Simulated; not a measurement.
# V2Cl2O2, PBE: a self-consistent calculation at fixed positions

Program: an electronic-structure code (development build), plane waves with its own PAW datasets. The cell is strained, with displaced atoms. It was generated, and needn't be a real material.

## Input

Lengths are in Å, energies in eV and positions fractional. Keys for the starting density, mixing and convergence are left out.

```yaml
crystal:
  lattice:
    - [3.627315, 0.05776, 0.116329]
    - [0.050425, 3.407446, 0.028106]
    - [0.243428, 0.067369, 8.037254]
  atoms:
    - { symbol: V, position: [0.009929, 0.513694, 0.115342] }
    - { symbol: V, position: [0.483586, 0.016669, 0.885435] }
    - { symbol: Cl, position: [0.999961, 0.003629, 0.332616] }
    - { symbol: Cl, position: [0.497915, 0.484573, 0.667273] }
    - { symbol: O, position: [0.001052, 0.986184, 0.950075] }
    - { symbol: O, position: [0.509812, 0.507649, 0.043337] }
kpoints:
  mp_grid: { grid: [5, 5, 3], shift: [0.0, 0.5, 0.5] }
magnetization:
  spin_polarized: false
scf:
  occupations: { method: fermi_dirac }
  lower_state_search: "off"
hamiltonian:
  pseudopotentials: { kind: paw }
  xc: pbe
basis:
  ecutwfc: 420
```

## Result

- Free energy: -9123.1019 eV per cell, -1520.5170 eV per atom (its zero depends on the PAW datasets)
- Energy extrapolated to zero smearing: -9122.9430 eV per cell
- Valence electrons: 52
- k-points at the start of the run: 38
- Spin: not polarised

Electrons near each atom are the smooth valence density's integral over a sphere (radii in Å: V 1.40, Cl 1.28, O 0.95). The spheres may overlap, only waves up to 11 Å⁻¹ are summed, and the values aren't ionic charges.

| Atom | Electrons |
|---|---|
| V 1 | 12.65 |
| V 2 | 12.78 |
| Cl 3 | 6.21 |
| Cl 4 | 6.22 |
| O 5 | 5.79 |
| O 6 | 5.77 |

Long-wave Fourier components of the smooth valence density, as its integral over the cell times exp(-iG·r), in electrons:

| h k l | d, Å | Re | Im |
|---|---|---|---|
| 0 0 1 | 8.025 | 22.6 | 0.18 |
| 0 0 2 | 4.012 | 6.09 | 0.33 |
| 1 0 0 | 3.621 | 0.04 | -1.37 |
| 0 1 0 | 3.406 | -0.01 | -0.02 |
| 1 0 1 | 3.380 | 0.33 | -16.9 |
| 1 0 -1 | 3.226 | -0.42 | 14.6 |
| 0 1 1 | 3.152 | 1.20 | 8.03 |
| 0 1 -1 | 3.118 | -1.31 | -6.64 |
| 1 0 2 | 2.775 | 0.17 | -5.46 |
| 0 0 3 | 2.675 | 2.61 | 0.39 |
| 0 1 2 | 2.616 | 0.99 | 24.5 |
| 1 0 -2 | 2.609 | -0.67 | 5.65 |
| 0 1 -2 | 2.577 | -1.24 | -23.0 |
| 1 1 0 | 2.519 | -1.44 | 1.22 |

This state isn't known to be the ground state.
